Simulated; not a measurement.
# EuBeH3, PBE: a self-consistent calculation at fixed positions

Program: an electronic-structure code (development build), plane waves with its own PAW datasets. The cell is a known structure type with other elements put in, then strained and with its atoms displaced. It was generated, and needn't be a real material.

## Input

Lengths are in Å, energies in eV and positions fractional. Keys for the starting density, mixing and convergence are left out.

```yaml
crystal:
  lattice:
    - [3.510735, 0.020972, 0.053718]
    - [0.020972, 3.585441, -0.01125]
    - [0.053718, -0.01125, 3.620262]
  atoms:
    - { symbol: Eu, position: [0.536412, 0.544469, 0.526463] }
    - { symbol: Be, position: [0.979247, 0.977848, 0.02838] }
    - { symbol: H, position: [0.975089, 0.988705, 0.501881] }
    - { symbol: H, position: [0.490751, 0.019987, 0.029758] }
    - { symbol: H, position: [0.021105, 0.521069, 0.024327] }
kpoints:
  mp_grid: { grid: [5, 5, 5], shift: [0.5, 0.0, 0.5] }
magnetization:
  spin_polarized: false
scf:
  occupations: { method: fermi_dirac }
  lower_state_search: "off"
hamiltonian:
  pseudopotentials: { kind: paw }
  xc: pbe
basis:
  ecutwfc: 420
```

## Result

- Free energy: -8901.2275 eV per cell, -1780.2455 eV per atom (its zero depends on the PAW datasets)
- Energy extrapolated to zero smearing: -8900.8805 eV per cell
- Valence electrons: 22
- k-points at the start of the run: 63
- Spin: not polarised

Electrons near each atom are the smooth valence density's integral over a sphere (radii in Å: Eu 1.40, Be 1.31, H 0.66). The spheres may overlap, only waves up to 11 Å⁻¹ are summed, and the values aren't ionic charges.

| Atom | Electrons |
|---|---|
| Eu 1 | 14.91 |
| Be 2 | 2.04 |
| H 3 | 0.66 |
| H 4 | 0.65 |
| H 5 | 0.65 |

Long-wave Fourier components of the smooth valence density, as its integral over the cell times exp(-iG·r), in electrons:

| h k l | d, Å | Re | Im |
|---|---|---|---|
| 0 0 1 | 3.619 | -9.48 | 1.45 |
| 0 1 0 | 3.585 | -9.10 | 3.33 |
| 1 0 0 | 3.509 | -9.13 | 2.63 |
| 1 0 1 | 2.558 | 7.31 | -3.38 |
| 0 1 -1 | 2.555 | 7.87 | -0.83 |
| 0 1 1 | 2.539 | 7.08 | -3.58 |
| 1 1 0 | 2.523 | 6.78 | -3.49 |
| 1 -1 0 | 2.493 | 7.70 | 0.33 |
| 1 0 -1 | 2.482 | 7.62 | -0.63 |
| 1 1 1 | 2.087 | -6.21 | 4.16 |
| 1 -1 1 | 2.078 | -7.58 | 0.73 |
| 1 1 -1 | 2.053 | -7.16 | 2.00 |
| 1 -1 -1 | 2.029 | -7.21 | -1.58 |
| 0 0 2 | 1.810 | 5.71 | -1.85 |

This state isn't known to be the ground state.
